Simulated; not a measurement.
# Ba2F2Zn2Sb2, r2SCAN: a self-consistent calculation at fixed positions

Program: an electronic-structure code (development build), plane waves with its own PAW datasets. The cell matches entry 7203813 of the Crystallography Open Database, at 1.020 times its volume per atom.

## Input

Lengths are in Å, energies in eV and positions fractional. Keys for the starting density, mixing and convergence are left out.

```yaml
crystal:
  lattice:
    - [4.468072, 0.0, 0.0]
    - [0.0, 4.468072, 0.0]
    - [0.0, 0.0, 9.844395]
  atoms:
    - { symbol: Ba, position: [0.75, 0.75, 0.35079] }
    - { symbol: Ba, position: [0.25, 0.25, 0.64921] }
    - { symbol: F, position: [0.25, 0.75, 0.5] }
    - { symbol: F, position: [0.75, 0.25, 0.5] }
    - { symbol: Zn, position: [0.25, 0.75, 0.0] }
    - { symbol: Zn, position: [0.75, 0.25, 0.0] }
    - { symbol: Sb, position: [0.25, 0.25, 0.16604] }
    - { symbol: Sb, position: [0.75, 0.75, 0.83396] }
kpoints:
  mp_grid: { grid: [4, 4, 2], shift: [0.5, 0.5, 0.5] }
magnetization:
  spin_polarized: false
scf:
  occupations: { method: fermi_dirac }
  lower_state_search: "off"
hamiltonian:
  pseudopotentials: { kind: paw }
  xc: r2scan
total_charge: -2
basis:
  ecutwfc: 500
```

## Result

- Free energy: -33187.3290 eV per cell, -4148.4161 eV per atom (its zero depends on the PAW datasets)
- Energy extrapolated to zero smearing: -33187.2211 eV per cell
- Valence electrons: 90
- k-points at the start of the run: 3
- Spin: not polarised

Electrons near each atom are the smooth valence density's integral over a sphere (radii in Å: Ba 1.40, F 0.96, Zn 1.40, Sb 1.40). The spheres may overlap, only waves up to 11 Å⁻¹ are summed, and the values aren't ionic charges.

| Atom | Electrons |
|---|---|
| Ba 1 | 7.46 |
| Ba 2 | 7.46 |
| F 3 | 6.75 |
| F 4 | 6.75 |
| Zn 5 | 11.34 |
| Zn 6 | 11.34 |
| Sb 7 | 13.31 |
| Sb 8 | 13.31 |

Long-wave Fourier components of the smooth valence density, as its integral over the cell times exp(-iG·r), in electrons:

| h k l | d, Å | Re | Im |
|---|---|---|---|
| 0 0 1 | 9.844 | 13.2 | 0.00 |
| 0 0 2 | 4.922 | 17.6 | 0.00 |
| 0 1 1 | 4.069 | -10.7 | 0.00 |
| 0 1 -1 | 4.069 | 10.7 | 0.00 |
| 1 0 1 | 4.069 | -10.7 | 0.00 |
| 1 0 -1 | 4.069 | 10.7 | 0.00 |
| 0 1 2 | 3.308 | -24.4 | 0.00 |
| 0 1 -2 | 3.308 | 24.4 | 0.00 |
| 1 0 2 | 3.308 | -24.4 | 0.00 |
| 1 0 -2 | 3.308 | 24.4 | 0.00 |
| 0 0 3 | 3.281 | -5.35 | 0.00 |
| 1 1 0 | 3.159 | 2.78 | 0.00 |
| 1 -1 0 | 3.159 | -2.78 | 0.00 |
| 1 1 1 | 3.008 | 1.00 | 0.00 |

This state isn't known to be the ground state.
